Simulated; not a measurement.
# Cs4O4P4, r2SCAN: a self-consistent calculation at fixed positions

Program: an electronic-structure code (development build), plane waves with its own PAW datasets. The cell is a known structure type with other elements put in, then strained and with its atoms displaced. It was generated, and needn't be a real material.

## Input

Lengths are in Å, energies in eV and positions fractional. Keys for the starting density, mixing and convergence are left out.

```yaml
crystal:
  lattice:
    - [0.284973, 0.192909, 6.384577]
    - [5.388344, -4.895043, 3.268088]
    - [5.139209, 4.930881, -2.798829]
  atoms:
    - { symbol: Cs, position: [0.718817, 0.191694, 0.176097] }
    - { symbol: Cs, position: [0.062701, 0.192549, 0.823666] }
    - { symbol: Cs, position: [0.746642, 0.807151, 0.822076] }
    - { symbol: Cs, position: [0.435827, 0.815704, 0.190195] }
    - { symbol: O, position: [0.258727, 0.197617, 0.184081] }
    - { symbol: O, position: [0.541428, 0.174785, 0.80652] }
    - { symbol: O, position: [0.251794, 0.808013, 0.82345] }
    - { symbol: O, position: [0.925091, 0.812712, 0.187931] }
    - { symbol: P, position: [0.370668, 0.22229, 0.490701] }
    - { symbol: P, position: [0.418656, 0.486102, 0.792829] }
    - { symbol: P, position: [0.096004, 0.783145, 0.477587] }
    - { symbol: P, position: [0.116125, 0.488512, 0.208425] }
kpoints:
  mp_grid: { grid: [3, 3, 3], shift: [0.5, 0.0, 0.5] }
magnetization:
  spin_polarized: false
scf:
  occupations: { method: fermi_dirac }
  lower_state_search: "off"
hamiltonian:
  pseudopotentials: { kind: paw }
  xc: r2scan
basis:
  ecutwfc: 500
```

## Result

- Free energy: -28046.5374 eV per cell, -2337.2114 eV per atom (its zero depends on the PAW datasets)
- Energy extrapolated to zero smearing: -28046.3307 eV per cell
- Valence electrons: 80
- k-points at the start of the run: 14
- Spin: not polarised

Electrons near each atom are the smooth valence density's integral over a sphere (radii in Å: Cs 1.40, O 0.95, P 1.39). The spheres may overlap, only waves up to 11 Å⁻¹ are summed, and the values aren't ionic charges.

| Atom | Electrons |
|---|---|
| Cs 1 | 6.73 |
| Cs 2 | 6.72 |
| Cs 3 | 6.72 |
| Cs 4 | 6.72 |
| O 5 | 5.52 |
| O 6 | 5.49 |
| O 7 | 5.44 |
| O 8 | 5.50 |
| P 9 | 3.88 |
| P 10 | 3.83 |
| P 11 | 3.86 |
| P 12 | 3.95 |

Long-wave Fourier components of the smooth valence density, as its integral over the cell times exp(-iG·r), in electrons:

| h k l | d, Å | Re | Im |
|---|---|---|---|
| 0 0 1 | 7.252 | 15.4 | -1.03 |
| 0 1 0 | 7.231 | 12.8 | -0.66 |
| 1 1 0 | 5.664 | -2.91 | 9.21 |
| 1 0 0 | 5.521 | -2.10 | -8.63 |
| 0 1 1 | 5.248 | 4.19 | -0.11 |
| 1 0 -1 | 5.235 | -0.49 | 7.61 |
| 1 1 -1 | 5.222 | -2.22 | -7.67 |
| 0 1 -1 | 5.002 | 3.64 | -0.25 |
| 1 1 1 | 3.963 | 1.30 | 2.49 |
| 1 0 1 | 3.859 | -0.78 | -2.39 |
| 1 2 0 | 3.841 | 0.05 | 4.85 |
| 1 -1 0 | 3.709 | 0.95 | -3.63 |
| 1 -1 -1 | 3.663 | -0.15 | 2.79 |
| 1 2 -1 | 3.649 | 0.43 | -1.11 |

This state isn't known to be the ground state.
